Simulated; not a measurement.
# SSnCH3, PBE: a self-consistent calculation at fixed positions

Program: an electronic-structure code (development build), plane waves with its own PAW datasets. The system is an isolated atom, molecule or cluster in a periodic box.

## Input

Lengths are in Å, energies in eV and positions fractional. Keys for the starting density, mixing and convergence are left out.

```yaml
crystal:
  lattice:
    - [12.563244, 0.0, 0.0]
    - [0.0, 8.951452, 0.0]
    - [0.0, 0.0, 11.80855]
  atoms:
    - { symbol: S, position: [0.33140422, 0.448181338, 0.488688006] }
    - { symbol: Sn, position: [0.494544061, 0.495776494, 0.471319758] }
    - { symbol: C, position: [0.590526664, 0.532466034, 0.620369441], spin: 1.0 }
    - { symbol: H, position: [0.550020944, 0.513299702, 0.340339725] }
    - { symbol: H, position: [0.602944592, 0.42861992, 0.659660275] }
    - { symbol: H, position: [0.66859578, 0.57138008, 0.591890137] }
kpoints:
  mp_grid: { grid: [1, 1, 1], shift: [0.0, 0.0, 0.0] }
magnetization:
  spin_polarized: true
scf:
  occupations: { method: fermi_dirac }
hamiltonian:
  pseudopotentials: { kind: paw }
  xc: pbe
basis:
  ecutwfc: 420
```

## Result

- Free energy: -7220.8758 eV per cell, -1203.4793 eV per atom (its zero depends on the PAW datasets)
- Energy extrapolated to zero smearing: -7220.8654 eV per cell
- Valence electrons: 27
- k-points at the start of the run: 1
- Spin: collinear
- Total spin moment of the cell: about 1.0 μB

Electrons near each atom are the smooth valence density's integral over a sphere (radii in Å: S 1.32, Sn 1.40, C 1.06, H 0.66). The spheres may overlap, only waves up to 11 Å⁻¹ are summed, and the values aren't ionic charges. The spin moments are the program's own, from other spheres that don't overlap.

| Atom | Electrons | Spin moment, μB |
|---|---|---|
| S 1 | 5.39 | 0.05 |
| Sn 2 | 12.63 | 0.00 |
| C 3 | 4.02 | 0.14 |
| H 4 | 0.65 | 0.03 |
| H 5 | 0.91 | 0.00 |
| H 6 | 0.87 | 0.00 |

Long-wave Fourier components of the smooth valence density, as its integral over the cell times exp(-iG·r), in electrons:

| h k l | d, Å | Re | Im |
|---|---|---|---|
| 1 0 0 | 12.563 | -21.6 | -1.92 |
| 0 0 1 | 11.809 | -23.5 | 0.41 |
| 0 1 0 | 8.951 | -24.5 | -1.28 |
| 1 0 1 | 8.604 | 16.3 | 2.90 |
| 1 0 -1 | 8.604 | 21.2 | 2.62 |
| 1 1 0 | 7.290 | 17.7 | 2.06 |
| 1 -1 0 | 7.290 | 21.9 | 0.92 |
| 0 1 1 | 7.133 | 20.8 | 1.07 |
| 0 1 -1 | 7.133 | 21.9 | 1.58 |
| 2 0 0 | 6.282 | 11.2 | -0.08 |
| 1 1 1 | 6.203 | -12.9 | -3.28 |
| 1 1 -1 | 6.203 | -18.0 | -2.52 |
| 1 -1 1 | 6.203 | -17.4 | -1.75 |
| 1 -1 -1 | 6.203 | -21.0 | -1.52 |

This state isn't known to be the ground state.
